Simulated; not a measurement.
# RhPt3, a composed functional: a self-consistent calculation at fixed positions

Program: an electronic-structure code (development build), plane waves with its own PAW datasets. The cell is a known structure type with other elements put in, at an estimated volume. It was generated, and needn't be a real material.

## Input

Lengths are in Å, energies in eV and positions fractional. Keys for the starting density, mixing and convergence are left out.

```yaml
crystal:
  lattice:
    - [3.89720089, 0.0, 0.0]
    - [0.0, 3.89720089, 0.0]
    - [0.0, 0.0, 3.89720089]
  atoms:
    - { symbol: Rh, position: [0.0, 0.0, 0.0] }
    - { symbol: Pt, position: [0.0, 0.5, 0.5] }
    - { symbol: Pt, position: [0.5, 0.0, 0.5] }
    - { symbol: Pt, position: [0.5, 0.5, 0.0] }
kpoints:
  mp_grid: { grid: [5, 5, 5], shift: [0.5, 0.5, 0.5] }
magnetization:
  spin_polarized: false
scf:
  occupations: { method: methfessel_paxton, width: 0.0479 }
  lower_state_search: "off"
hamiltonian:
  pseudopotentials: { kind: paw }
  xc: { exchange: { rpbe: 0.76, slater: 0.24 }, correlation: pbe }
basis:
  ecutwfc: 420
```

## Result

- Free energy: -43701.3278 eV per cell, -10925.3319 eV per atom (its zero depends on the PAW datasets)
- Energy extrapolated to zero smearing: -43701.3272 eV per cell
- Valence electrons: 71
- k-points at the start of the run: 10
- Spin: not polarised

Electrons near each atom are the smooth valence density's integral over a sphere (radii in Å: Rh 1.40, Pt 1.40). The spheres may overlap, only waves up to 11 Å⁻¹ are summed, and the values aren't ionic charges.

| Atom | Electrons |
|---|---|
| Rh 1 | 16.33 |
| Pt 2 | 17.09 |
| Pt 3 | 17.09 |
| Pt 4 | 17.09 |

Long-wave Fourier components of the smooth valence density, as its integral over the cell times exp(-iG·r), in electrons:

| h k l | d, Å | Re | Im |
|---|---|---|---|
| 0 0 1 | 3.897 | -0.39 | 0.00 |
| 0 1 0 | 3.897 | -0.39 | 0.00 |
| 1 0 0 | 3.897 | -0.39 | 0.00 |
| 0 1 1 | 2.756 | -0.05 | 0.00 |
| 0 1 -1 | 2.756 | -0.05 | 0.00 |
| 1 0 1 | 2.756 | -0.05 | 0.00 |
| 1 0 -1 | 2.756 | -0.05 | 0.00 |
| 1 1 0 | 2.756 | -0.05 | 0.00 |
| 1 -1 0 | 2.756 | -0.05 | 0.00 |
| 1 1 1 | 2.250 | 30.8 | 0.00 |
| 1 1 -1 | 2.250 | 30.8 | 0.00 |
| 1 -1 1 | 2.250 | 30.8 | 0.00 |
| 1 -1 -1 | 2.250 | 30.8 | 0.00 |
| 0 0 2 | 1.949 | 24.6 | 0.00 |

This state isn't known to be the ground state.
